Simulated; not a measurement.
# La2Si4Al2, r2SCAN: a self-consistent calculation at fixed positions

Program: an electronic-structure code (development build), plane waves with its own PAW datasets. The cell is strained, with displaced atoms. It was generated, and needn't be a real material.

## Input

Lengths are in Å, energies in eV and positions fractional. Keys for the starting density, mixing and convergence are left out.

```yaml
crystal:
  lattice:
    - [2.220817, 3.741156, 0.165918]
    - [-1.960184, 3.590679, 0.104578]
    - [0.167195, 0.425675, 11.383336]
  atoms:
    - { symbol: La, position: [0.01597, 0.031746, 0.195681] }
    - { symbol: La, position: [0.013254, 0.030346, 0.820048] }
    - { symbol: Si, position: [0.360766, 0.324311, 0.977379] }
    - { symbol: Si, position: [0.676842, 0.621674, 0.004576] }
    - { symbol: Si, position: [0.384084, 0.291691, 0.351965] }
    - { symbol: Si, position: [0.749963, 0.6299, 0.611011] }
    - { symbol: Al, position: [0.377144, 0.295967, 0.576163] }
    - { symbol: Al, position: [0.59278, 0.685198, 0.435084] }
kpoints:
  mp_grid: { grid: [5, 5, 2], shift: [0.5, 0.0, 0.0] }
magnetization:
  spin_polarized: false
scf:
  occupations: { method: cold, width: 0.0156 }
  lower_state_search: "off"
hamiltonian:
  pseudopotentials: { kind: paw }
  xc: r2scan
basis:
  ecutwfc: 500
```

## Result

- Free energy: -16168.6823 eV per cell, -2021.0853 eV per atom (its zero depends on the PAW datasets)
- Energy extrapolated to zero smearing: -16168.6824 eV per cell
- Valence electrons: 44
- k-points at the start of the run: 26
- Spin: not polarised

Electrons near each atom are the smooth valence density's integral over a sphere (radii in Å: La 1.40, Si 1.40, Al 1.40). The spheres may overlap, only waves up to 11 Å⁻¹ are summed, and the values aren't ionic charges.

| Atom | Electrons |
|---|---|
| La 1 | 8.23 |
| La 2 | 8.24 |
| Si 3 | 3.51 |
| Si 4 | 3.50 |
| Si 5 | 3.57 |
| Si 6 | 3.72 |
| Al 7 | 2.32 |
| Al 8 | 2.50 |

Long-wave Fourier components of the smooth valence density, as the integral over the cell of the density times exp(-iG·r), in electrons:

| h k l | d, Å | Re | Im |
|---|---|---|---|
| 0 0 1 | 11.357 | 5.12 | -0.40 |
| 0 0 2 | 5.678 | -3.54 | 1.54 |
| 0 0 3 | 3.786 | -4.55 | 3.21 |
| 1 0 0 | 3.737 | 5.93 | -0.22 |
| 1 1 0 | 3.651 | 6.32 | -2.85 |
| 1 0 1 | 3.615 | 2.83 | 0.00 |
| 1 1 1 | 3.552 | 5.43 | -1.67 |
| 0 1 0 | 3.518 | 5.82 | -2.75 |
| 1 0 -1 | 3.488 | 5.38 | -1.34 |
| 1 1 -1 | 3.405 | 3.51 | -0.55 |
| 0 1 1 | 3.374 | 2.17 | -1.59 |
| 0 1 -1 | 3.348 | 4.38 | -0.40 |
| 1 0 2 | 3.211 | -6.00 | 0.74 |
| 1 1 2 | 3.178 | -8.56 | 2.08 |

This state isn't known to be the ground state.
